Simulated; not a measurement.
# ErCo2Si2, r2SCAN: a self-consistent calculation at fixed positions

Program: an electronic-structure code (development build), plane waves with its own PAW datasets. The cell is strained, with displaced atoms. It was generated, and needn't be a real material.

## Input

Lengths are in Å, energies in eV and positions fractional. Keys for the starting density, mixing and convergence are left out.

```yaml
crystal:
  lattice:
    - [0.044779, 3.979705, 0.135992]
    - [3.732992, 0.044779, 0.028447]
    - [1.853257, 1.841919, -4.41657]
  atoms:
    - { symbol: Er, position: [0.023077, 0.989114, 0.997846] }
    - { symbol: Co, position: [0.741233, 0.248059, 0.486837] }
    - { symbol: Co, position: [0.248585, 0.752126, 0.511736] }
    - { symbol: Si, position: [0.365453, 0.396643, 0.236839] }
    - { symbol: Si, position: [0.631983, 0.610611, 0.741168] }
kpoints:
  mp_grid: { grid: [5, 5, 4], shift: [0.5, 0.0, 0.5] }
magnetization:
  spin_polarized: false
scf:
  occupations: { method: fermi_dirac }
  lower_state_search: standard
hamiltonian:
  pseudopotentials: { kind: paw }
  xc: r2scan
basis:
  ecutwfc: 500
```

## Result

- Free energy: -23640.6010 eV per cell, -4728.1202 eV per atom (its zero depends on the PAW datasets)
- Energy extrapolated to zero smearing: -23640.4110 eV per cell
- Valence electrons: 64
- k-points at the start of the run: 50
- Spin: not polarised

Electrons near each atom are the smooth valence density's integral over a sphere (radii in Å: Er 1.40, Co 1.39, Si 1.40). The spheres may overlap, only waves up to 11 Å⁻¹ are summed, and the values aren't ionic charges.

| Atom | Electrons |
|---|---|
| Er 1 | 20.17 |
| Co 2 | 17.36 |
| Co 3 | 17.36 |
| Si 4 | 4.15 |
| Si 5 | 4.29 |

Long-wave Fourier components of the smooth valence density, as its integral over the cell times exp(-iG·r), in electrons:

| h k l | d, Å | Re | Im |
|---|---|---|---|
| 0 0 1 | 4.490 | -11.5 | 0.12 |
| 1 0 0 | 3.732 | 13.2 | -2.44 |
| 1 0 1 | 3.539 | 16.2 | -2.22 |
| 0 1 0 | 3.464 | 13.7 | 1.15 |
| 0 1 1 | 3.429 | 11.3 | 1.20 |
| 1 1 1 | 2.750 | -8.69 | -1.63 |
| 1 -1 0 | 2.690 | -9.20 | -3.58 |
| 1 0 -1 | 2.477 | 12.0 | -2.08 |
| 1 1 0 | 2.411 | 34.5 | -0.25 |
| 0 1 -1 | 2.352 | 13.9 | 0.61 |
| 1 -1 -1 | 2.347 | 33.2 | -2.08 |
| 0 1 2 | 2.319 | 16.0 | 1.23 |
| 1 0 2 | 2.312 | 8.37 | -1.48 |
| 1 1 2 | 2.285 | 32.5 | 0.26 |

This state isn't known to be the ground state.
